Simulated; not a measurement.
# Ga5HoCo, r2SCAN: a self-consistent calculation at fixed positions

Program: an electronic-structure code (development build), plane waves with its own PAW datasets. The cell is a known structure type with other elements put in, then strained and with its atoms displaced. It was generated, and needn't be a real material.

## Input

Lengths are in Å, energies in eV and positions fractional. Keys for the starting density, mixing and convergence are left out.

```yaml
crystal:
  lattice:
    - [4.256484, -0.000286, -6.8e-05]
    - [-0.000286, 4.258078, 0.001686]
    - [-0.000109, 0.002678, 6.771351]
  atoms:
    - { symbol: Ga, position: [0.061284, 0.427221, 0.314304] }
    - { symbol: Ga, position: [0.502918, 0.93715, 0.321454] }
    - { symbol: Ga, position: [0.083903, 0.549723, 0.653468] }
    - { symbol: Ga, position: [0.415458, 0.924592, 0.696534] }
    - { symbol: Ho, position: [0.045342, 0.017253, 0.010732] }
    - { symbol: Co, position: [0.03618, 0.036618, 0.478562] }
    - { symbol: Ga, position: [0.43997, 0.571574, 0.009642] }
kpoints:
  mp_grid: { grid: [4, 4, 3], shift: [0.5, 0.5, 0.0] }
magnetization:
  spin_polarized: false
scf:
  occupations: { method: cold, width: 0.017 }
hamiltonian:
  pseudopotentials: { kind: paw }
  xc: r2scan
basis:
  ecutwfc: 500
```

## Result

- Free energy: -35409.7704 eV per cell, -5058.5386 eV per atom (its zero depends on the PAW datasets)
- Energy extrapolated to zero smearing: -35409.7703 eV per cell
- Valence electrons: 103
- k-points at the start of the run: 24
- Spin: not polarised

Electrons near each atom are the smooth valence density's integral over a sphere (radii in Å: Ga 1.40, Ho 1.40, Co 1.39). The spheres may overlap, only waves up to 11 Å⁻¹ are summed, and the values aren't ionic charges.

| Atom | Electrons |
|---|---|
| Ga 1 | 12.66 |
| Ga 2 | 12.23 |
| Ga 3 | 12.41 |
| Ga 4 | 12.53 |
| Ho 5 | 19.15 |
| Co 6 | 17.40 |
| Ga 7 | 12.19 |

Long-wave Fourier components of the smooth valence density, as its integral over the cell times exp(-iG·r), in electrons:

| h k l | d, Å | Re | Im |
|---|---|---|---|
| 0 0 1 | 6.771 | -5.60 | -4.80 |
| 0 1 0 | 4.258 | 20.7 | 6.95 |
| 1 0 0 | 4.256 | 19.4 | -26.4 |
| 0 1 1 | 3.606 | -12.9 | 0.90 |
| 1 0 -1 | 3.604 | -14.2 | 3.84 |
| 1 0 1 | 3.604 | -4.84 | -1.82 |
| 0 1 -1 | 3.603 | 2.42 | 4.48 |
| 0 0 2 | 3.386 | 13.4 | -0.12 |
| 1 -1 0 | 3.011 | -0.29 | 16.1 |
| 1 1 0 | 3.010 | 4.44 | -16.5 |
| 1 -1 -1 | 2.752 | 11.3 | 4.70 |
| 1 1 1 | 2.751 | 18.3 | 3.54 |
| 1 -1 1 | 2.750 | 27.9 | -6.35 |
| 1 1 -1 | 2.750 | 24.2 | -3.13 |

This state isn't known to be the ground state.
